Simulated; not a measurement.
# RbHgN3O6, a composed functional: a self-consistent calculation at fixed positions

Program: an electronic-structure code (development build), plane waves with its own PAW datasets. The cell is strained, with displaced atoms. It was generated, and needn't be a real material.

## Input

Lengths are in Å, energies in eV and positions fractional. Keys for the starting density, mixing and convergence are left out.

```yaml
crystal:
  lattice:
    - [5.58878, -0.180349, 0.218957]
    - [-0.180349, 5.489001, -0.014956]
    - [0.218957, -0.014956, 5.387268]
  atoms:
    - { symbol: Rb, position: [0.006206, 0.000425, 0.000852] }
    - { symbol: Hg, position: [0.495417, 0.500155, 0.500943] }
    - { symbol: "N", position: [0.002537, 0.504508, 0.49488] }
    - { symbol: "N", position: [0.498042, 0.00463, 0.493523] }
    - { symbol: "N", position: [0.493238, 0.502011, 0.001959] }
    - { symbol: O, position: [0.995791, 0.24877, 0.500699] }
    - { symbol: O, position: [0.998566, 0.757655, 0.496331] }
    - { symbol: O, position: [0.500684, 0.997872, 0.243393] }
    - { symbol: O, position: [0.498549, 0.996213, 0.75725] }
    - { symbol: O, position: [0.24467, 0.510612, 0.001453] }
    - { symbol: O, position: [0.76225, 0.499686, 0.999979] }
kpoints:
  mp_grid: { grid: [3, 4, 4], shift: [0.0, 0.0, 0.5] }
magnetization:
  spin_polarized: false
scf:
  occupations: { method: fermi_dirac }
  lower_state_search: "off"
hamiltonian:
  pseudopotentials: { kind: paw }
  xc: { exchange: slater, correlation: lyp }
basis:
  ecutwfc: 420
```

## Result

- Free energy: -20909.9596 eV per cell, -1900.9054 eV per atom (its zero depends on the PAW datasets)
- Energy extrapolated to zero smearing: -20909.7097 eV per cell
- Valence electrons: 80
- k-points at the start of the run: 24
- Spin: not polarised

Electrons near each atom are the smooth valence density's integral over a sphere (radii in Å: Rb 1.40, Hg 1.40, N 1.02, O 0.95). The spheres may overlap, only waves up to 11 Å⁻¹ are summed, and the values aren't ionic charges.

| Atom | Electrons |
|---|---|
| Rb 1 | 7.42 |
| Hg 2 | 18.46 |
| N 3 | 5.02 |
| N 4 | 5.10 |
| N 5 | 4.86 |
| O 6 | 5.49 |
| O 7 | 5.51 |
| O 8 | 5.58 |
| O 9 | 5.46 |
| O 10 | 5.51 |
| O 11 | 5.38 |

Long-wave Fourier components of the smooth valence density, as its integral over the cell times exp(-iG·r), in electrons:

| h k l | d, Å | Re | Im |
|---|---|---|---|
| 1 0 0 | 5.566 | -14.0 | -0.88 |
| 0 1 0 | 5.480 | -14.3 | 0.58 |
| 0 0 1 | 5.375 | -13.9 | -0.42 |
| 1 -1 0 | 4.038 | 6.45 | 0.37 |
| 1 0 1 | 4.030 | 7.24 | -0.13 |
| 0 1 -1 | 3.840 | 6.84 | 0.40 |
| 0 1 1 | 3.834 | 7.01 | 0.35 |
| 1 1 0 | 3.785 | 6.90 | 0.34 |
| 1 0 -1 | 3.721 | 6.70 | 0.19 |
| 1 -1 1 | 3.324 | -0.43 | 0.00 |
| 1 1 1 | 3.175 | 0.28 | -0.45 |
| 1 -1 -1 | 3.141 | -0.40 | -0.47 |
| 1 1 -1 | 3.020 | -0.38 | -0.90 |
| 2 0 0 | 2.783 | 31.8 | 1.25 |

This state isn't known to be the ground state.
